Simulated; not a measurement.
# NaF, PBEsol: a self-consistent calculation at fixed positions

Program: an electronic-structure code (development build), plane waves with its own PAW datasets. The cell matches entry 9007461 of the Crystallography Open Database, at 1.030 times its volume per atom.

## Input

Lengths are in Å, energies in eV and positions fractional. Keys for the starting density, mixing and convergence are left out.

```yaml
crystal:
  lattice:
    - [0.0, 2.3524208, 2.3524208]
    - [2.3524208, 0.0, 2.3524208]
    - [2.3524208, 2.3524208, 0.0]
  atoms:
    - { symbol: Na, position: [0.0, 0.0, 0.0] }
    - { symbol: F, position: [0.5, 0.5, 0.5] }
kpoints:
  mp_grid: { grid: [7, 7, 7], shift: [0.0, 0.0, 0.0] }
magnetization:
  spin_polarized: false
scf:
  occupations: { method: cold, width: 0.0114 }
hamiltonian:
  pseudopotentials: { kind: paw }
  xc: pbesol
basis:
  ecutwfc: 420
```

## Result

- Free energy: -2278.9138 eV per cell, -1139.4569 eV per atom (its zero depends on the PAW datasets)
- Energy extrapolated to zero smearing: -2278.9138 eV per cell
- Valence electrons: 16
- k-points at the start of the run: 20
- Spin: not polarised

Electrons near each atom are the smooth valence density's integral over a sphere (radii in Å: Na 1.40, F 0.96). The spheres may overlap, only waves up to 11 Å⁻¹ are summed, and the values aren't ionic charges.

| Atom | Electrons |
|---|---|
| Na 1 | 8.40 |
| F 2 | 6.70 |

Long-wave Fourier components of the smooth valence density, as its integral over the cell times exp(-iG·r), in electrons:

| h k l | d, Å | Re | Im |
|---|---|---|---|
| 0 0 1 | 2.716 | 1.16 | 0.00 |
| 0 1 0 | 2.716 | 1.16 | 0.00 |
| 1 0 0 | 2.716 | 1.16 | 0.00 |
| 1 1 1 | 2.716 | 1.16 | 0.00 |
| 0 1 1 | 2.352 | 10.6 | 0.00 |
| 1 0 1 | 2.352 | 10.6 | 0.00 |
| 1 1 0 | 2.352 | 10.6 | 0.00 |
| 0 1 -1 | 1.663 | 7.61 | 0.00 |
| 1 0 -1 | 1.663 | 7.61 | 0.00 |
| 1 1 2 | 1.663 | 7.61 | 0.00 |
| 1 2 1 | 1.663 | 7.61 | 0.00 |
| 1 -1 0 | 1.663 | 7.61 | 0.00 |
| 2 1 1 | 1.663 | 7.61 | 0.00 |
| 0 1 2 | 1.419 | 1.34 | 0.00 |

This state isn't known to be the ground state.
